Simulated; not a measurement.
# Ti6C4Si2, PBE: a self-consistent calculation at fixed positions

Program: an electronic-structure code (development build), plane waves with its own PAW datasets. The cell is a known structure type with other elements put in, then strained and with its atoms displaced. It was generated, and needn't be a real material.

## Input

Lengths are in Å, energies in eV and positions fractional. Keys for the starting density, mixing and convergence are left out.

```yaml
crystal:
  lattice:
    - [1.618265, 2.69274, 0.004555]
    - [-1.614597, 2.690622, 0.00903]
    - [-0.027281, 0.047821, 19.102702]
  atoms:
    - { symbol: Ti, position: [0.008881, 0.986916, 0.994456] }
    - { symbol: Ti, position: [0.992333, 0.011249, 0.499382] }
    - { symbol: C, position: [0.338832, 0.317977, 0.572374] }
    - { symbol: C, position: [0.683239, 0.657384, 0.067507] }
    - { symbol: C, position: [0.295459, 0.375869, 0.928205] }
    - { symbol: C, position: [0.664087, 0.684358, 0.428744] }
    - { symbol: Ti, position: [0.343362, 0.319463, 0.129152] }
    - { symbol: Ti, position: [0.646324, 0.669342, 0.624825] }
    - { symbol: Ti, position: [0.341655, 0.32377, 0.370194] }
    - { symbol: Ti, position: [0.667472, 0.674963, 0.874032] }
    - { symbol: Si, position: [0.000147, 0.987662, 0.254055] }
    - { symbol: Si, position: [0.035336, 0.987843, 0.745897] }
kpoints:
  mp_grid: { grid: [6, 6, 1], shift: [0.5, 0.0, 0.5] }
magnetization:
  spin_polarized: false
scf:
  occupations: { method: fermi_dirac }
  lower_state_search: "off"
hamiltonian:
  pseudopotentials: { kind: paw }
  xc: pbe
basis:
  ecutwfc: 420
```

## Result

- Free energy: -17281.5430 eV per cell, -1440.1286 eV per atom (its zero depends on the PAW datasets)
- Energy extrapolated to zero smearing: -17281.4604 eV per cell
- Valence electrons: 96
- k-points at the start of the run: 18
- Spin: not polarised

Electrons near each atom are the smooth valence density's integral over a sphere (radii in Å: Ti 1.40, C 1.06, Si 1.40). The spheres may overlap, only waves up to 11 Å⁻¹ are summed, and the values aren't ionic charges.

| Atom | Electrons |
|---|---|
| Ti 1 | 11.21 |
| Ti 2 | 11.12 |
| C 3 | 3.90 |
| C 4 | 3.78 |
| C 5 | 3.95 |
| C 6 | 3.84 |
| Ti 7 | 10.98 |
| Ti 8 | 11.24 |
| Ti 9 | 11.11 |
| Ti 10 | 11.20 |
| Si 11 | 3.01 |
| Si 12 | 2.96 |

Long-wave Fourier components of the smooth valence density, as the integral over the cell of the density times exp(-iG·r), in electrons:

| h k l | d, Å | Re | Im |
|---|---|---|---|
| 0 0 1 | 19.102 | -0.19 | 0.06 |
| 0 0 2 | 9.551 | 23.8 | 0.97 |
| 0 0 3 | 6.367 | 0.63 | 2.27 |
| 0 0 4 | 4.776 | -17.1 | 1.01 |
| 0 0 5 | 3.821 | -0.19 | 2.47 |
| 0 0 6 | 3.184 | 6.18 | 1.54 |
| 1 0 0 | 2.773 | -3.60 | -0.40 |
| 0 1 0 | 2.770 | -1.70 | 0.27 |
| 1 0 1 | 2.744 | -11.4 | -0.12 |
| 1 0 -1 | 2.744 | 13.7 | -0.83 |
| 0 1 1 | 2.743 | -14.7 | 1.05 |
| 0 1 -1 | 2.739 | 13.4 | 1.51 |
| 0 0 7 | 2.729 | 0.20 | -0.96 |
| 1 1 0 | 2.692 | -2.95 | -0.13 |

This state isn't known to be the ground state.
